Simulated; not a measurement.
# Sn2Y2Au2, BLYP: a self-consistent calculation at fixed positions

Program: an electronic-structure code (development build), plane waves with its own PAW datasets. The cell is a known structure type with other elements put in, then strained and with its atoms displaced. It was generated, and needn't be a real material.

## Input

Lengths are in Å, energies in eV and positions fractional. Keys for the starting density, mixing and convergence are left out.

```yaml
crystal:
  lattice:
    - [4.648906, 0.050961, 0.05756]
    - [-2.28032, 3.669721, -0.039551]
    - [0.101293, -0.021887, 7.76577]
  atoms:
    - { symbol: Sn, position: [0.327418, 0.647582, 0.780883] }
    - { symbol: Sn, position: [0.656755, 0.311729, 0.275792] }
    - { symbol: "Y", position: [0.008766, 0.011362, 0.999781] }
    - { symbol: "Y", position: [0.006966, 0.006254, 0.506082] }
    - { symbol: Au, position: [0.331041, 0.660301, 0.240732] }
    - { symbol: Au, position: [0.63439, 0.317663, 0.732883] }
kpoints:
  mp_grid: { grid: [5, 5, 3], shift: [0.5, 0.5, 0.0] }
magnetization:
  spin_polarized: false
scf:
  occupations: { method: cold, width: 0.0124 }
  lower_state_search: "off"
hamiltonian:
  pseudopotentials: { kind: paw }
  xc: blyp
basis:
  ecutwfc: 420
```

## Result

- Free energy: -46158.3513 eV per cell, -7693.0586 eV per atom (its zero depends on the PAW datasets)
- Energy extrapolated to zero smearing: -46158.3512 eV per cell
- Valence electrons: 88
- k-points at the start of the run: 38
- Spin: not polarised

Electrons near each atom are the smooth valence density's integral over a sphere (radii in Å: Sn 1.40, Y 1.40, Au 1.40). The spheres may overlap, only waves up to 11 Å⁻¹ are summed, and the values aren't ionic charges.

| Atom | Electrons |
|---|---|
| Sn 1 | 12.70 |
| Sn 2 | 12.68 |
| Y 3 | 8.90 |
| Y 4 | 8.89 |
| Au 5 | 18.16 |
| Au 6 | 18.16 |

Long-wave Fourier components of the smooth valence density, as the integral over the cell of the density times exp(-iG·r), in electrons:

| h k l | d, Å | Re | Im |
|---|---|---|---|
| 0 0 1 | 7.764 | -0.46 | 0.23 |
| 1 0 0 | 3.975 | -13.0 | -3.02 |
| 1 -1 0 | 3.893 | -8.86 | 0.35 |
| 0 0 2 | 3.882 | -32.8 | 1.79 |
| 0 1 0 | 3.694 | -9.56 | -2.85 |
| 1 0 1 | 3.565 | -5.17 | -6.02 |
| 1 -1 1 | 3.515 | 8.16 | 7.50 |
| 1 0 -1 | 3.512 | 6.28 | -3.46 |
| 1 -1 -1 | 3.446 | -7.49 | 2.53 |
| 0 1 -1 | 3.344 | -7.56 | 4.56 |
| 0 1 1 | 3.328 | 6.86 | 4.31 |
| 1 0 2 | 2.803 | 30.6 | 0.35 |
| 1 -1 2 | 2.784 | 24.5 | -1.56 |
| 1 0 -2 | 2.752 | 27.7 | 2.12 |

This state isn't known to be the ground state.
